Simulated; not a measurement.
# C2Te2Pd, HSE06: a self-consistent calculation at fixed positions

Program: an electronic-structure code (development build), plane waves with its own PAW datasets. The cell is a known structure type with other elements put in, then strained and with its atoms displaced. It was generated, and needn't be a real material.

## Input

Lengths are in Å, energies in eV and positions fractional. Keys for the starting density, mixing and convergence are left out.

```yaml
crystal:
  lattice:
    - [2.444242, 4.215796, -0.023857]
    - [-2.410462, 4.196294, -0.016539]
    - [-0.007223, -0.023021, 4.732595]
  atoms:
    - { symbol: C, position: [0.007691, 0.968482, 0.366955] }
    - { symbol: C, position: [0.991138, 0.994143, 0.634232] }
    - { symbol: Te, position: [0.324178, 0.321391, 0.285192] }
    - { symbol: Te, position: [0.660724, 0.647415, 0.720901] }
    - { symbol: Pd, position: [0.012078, 0.96909, 0.002886] }
kpoints:
  mp_grid: { grid: [3, 3, 2], shift: [0, 0, 0] }
magnetization:
  spin_polarized: false
scf:
  occupations: { method: fermi_dirac }
hamiltonian:
  pseudopotentials: { kind: paw }
  xc: hse06
basis:
  ecutwfc: 420
```

## Result

The hybrid ran on the mesh above. Its free energy and density were then corrected to a 4×4×4 mesh, by adding the change that a PBE run showed between the two meshes.

- Free energy: -21439.0413 eV per cell, -4287.8083 eV per atom (its zero depends on the PAW datasets)
- Valence electrons: 58
- k-points at the start of the run: 10
- Spin: not polarised

Electrons near each atom are the smooth valence density's integral over a sphere (radii in Å: C 1.06, Te 1.40, Pd 1.40). The spheres may overlap, only waves up to 11 Å⁻¹ are summed, and the values aren't ionic charges.

| Atom | Electrons |
|---|---|
| C 1 | 4.60 |
| C 2 | 4.55 |
| Te 3 | 13.82 |
| Te 4 | 13.81 |
| Pd 5 | 18.28 |

Long-wave Fourier components of the smooth valence density, as its integral over the cell times exp(-iG·r), in electrons:

| h k l | d, Å | Re | Im |
|---|---|---|---|
| 0 0 1 | 4.732 | 5.60 | -0.16 |
| 1 0 0 | 4.219 | 8.65 | -1.60 |
| 1 1 0 | 4.206 | 8.70 | 0.74 |
| 0 1 0 | 4.190 | 7.71 | 2.24 |
| 1 0 -1 | 3.161 | 27.4 | 0.51 |
| 1 1 -1 | 3.159 | -5.81 | -1.18 |
| 0 1 -1 | 3.141 | 26.3 | 4.22 |
| 1 0 1 | 3.138 | -5.99 | -1.54 |
| 0 1 1 | 3.134 | -5.18 | 0.66 |
| 1 1 1 | 3.129 | 27.0 | 3.14 |
| 2 1 0 | 2.437 | 28.0 | 3.76 |
| 1 -1 0 | 2.427 | 27.8 | -3.72 |
| 1 2 0 | 2.420 | 27.1 | 7.39 |
| 0 0 2 | 2.366 | -4.41 | 0.17 |

This state isn't known to be the ground state.
